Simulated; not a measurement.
# CeZn4Mg2, r2SCAN: a self-consistent calculation at fixed positions

Program: an electronic-structure code (development build), plane waves with its own PAW datasets. The cell is a crystal's, with a point defect. It was generated, and needn't be a real material.

## Input

Lengths are in Å, energies in eV and positions fractional. Keys for the starting density, mixing and convergence are left out.

```yaml
crystal:
  lattice:
    - [-3.379793, 0.002433, 3.389854]
    - [3.40049, -0.000307, 3.410551]
    - [-0.00274, 6.789097, 0.002125]
  atoms:
    - { symbol: Ce, position: [0.987081, 0.995825, 0.008772] }
    - { symbol: Zn, position: [0.016133, 0.513095, 0.253712] }
    - { symbol: Zn, position: [0.481098, 0.008983, 0.745931] }
    - { symbol: Zn, position: [0.998678, 0.472515, 0.742686] }
    - { symbol: Zn, position: [0.500138, 0.009513, 0.24724] }
    - { symbol: Mg, position: [0.038952, 0.997805, 0.509731] }
    - { symbol: Mg, position: [0.513621, 0.518131, 0.005247] }
kpoints:
  mp_grid: { grid: [4, 4, 3], shift: [0.0, 0.5, 0.0] }
magnetization:
  spin_polarized: false
scf:
  occupations: { method: fermi_dirac }
  lower_state_search: standard
hamiltonian:
  pseudopotentials: { kind: paw }
  xc: r2scan
basis:
  ecutwfc: 500
```

## Result

- Free energy: -23744.6932 eV per cell, -3392.0990 eV per atom (its zero depends on the PAW datasets)
- Energy extrapolated to zero smearing: -23744.5633 eV per cell
- Valence electrons: 80
- k-points at the start of the run: 24
- Spin: not polarised

Electrons near each atom are the smooth valence density's integral over a sphere (radii in Å: Ce 1.40, Zn 1.40, Mg 1.40). The spheres may overlap, only waves up to 11 Å⁻¹ are summed, and the values aren't ionic charges.

| Atom | Electrons |
|---|---|
| Ce 1 | 9.38 |
| Zn 2 | 11.15 |
| Zn 3 | 11.16 |
| Zn 4 | 11.14 |
| Zn 5 | 11.18 |
| Mg 6 | 8.92 |
| Mg 7 | 8.89 |

Long-wave Fourier components of the smooth valence density, as its integral over the cell times exp(-iG·r), in electrons:

| h k l | d, Å | Re | Im |
|---|---|---|---|
| 0 0 1 | 6.789 | 8.88 | -0.30 |
| 0 1 0 | 4.816 | 8.20 | -0.82 |
| 1 0 0 | 4.787 | 7.73 | -2.82 |
| 0 1 -1 | 3.928 | -11.0 | 0.52 |
| 0 1 1 | 3.928 | -6.10 | 1.53 |
| 1 0 1 | 3.914 | -9.25 | 3.66 |
| 1 0 -1 | 3.910 | -9.80 | 2.68 |
| 1 1 0 | 3.400 | -15.6 | -2.64 |
| 0 0 2 | 3.394 | -15.7 | -3.20 |
| 1 -1 0 | 3.390 | -15.5 | -1.87 |
| 1 1 1 | 3.041 | 9.34 | 0.73 |
| 1 1 -1 | 3.039 | 0.86 | 0.82 |
| 1 -1 1 | 3.034 | 5.16 | 2.41 |
| 1 -1 -1 | 3.032 | 5.41 | 2.06 |

This state isn't known to be the ground state.
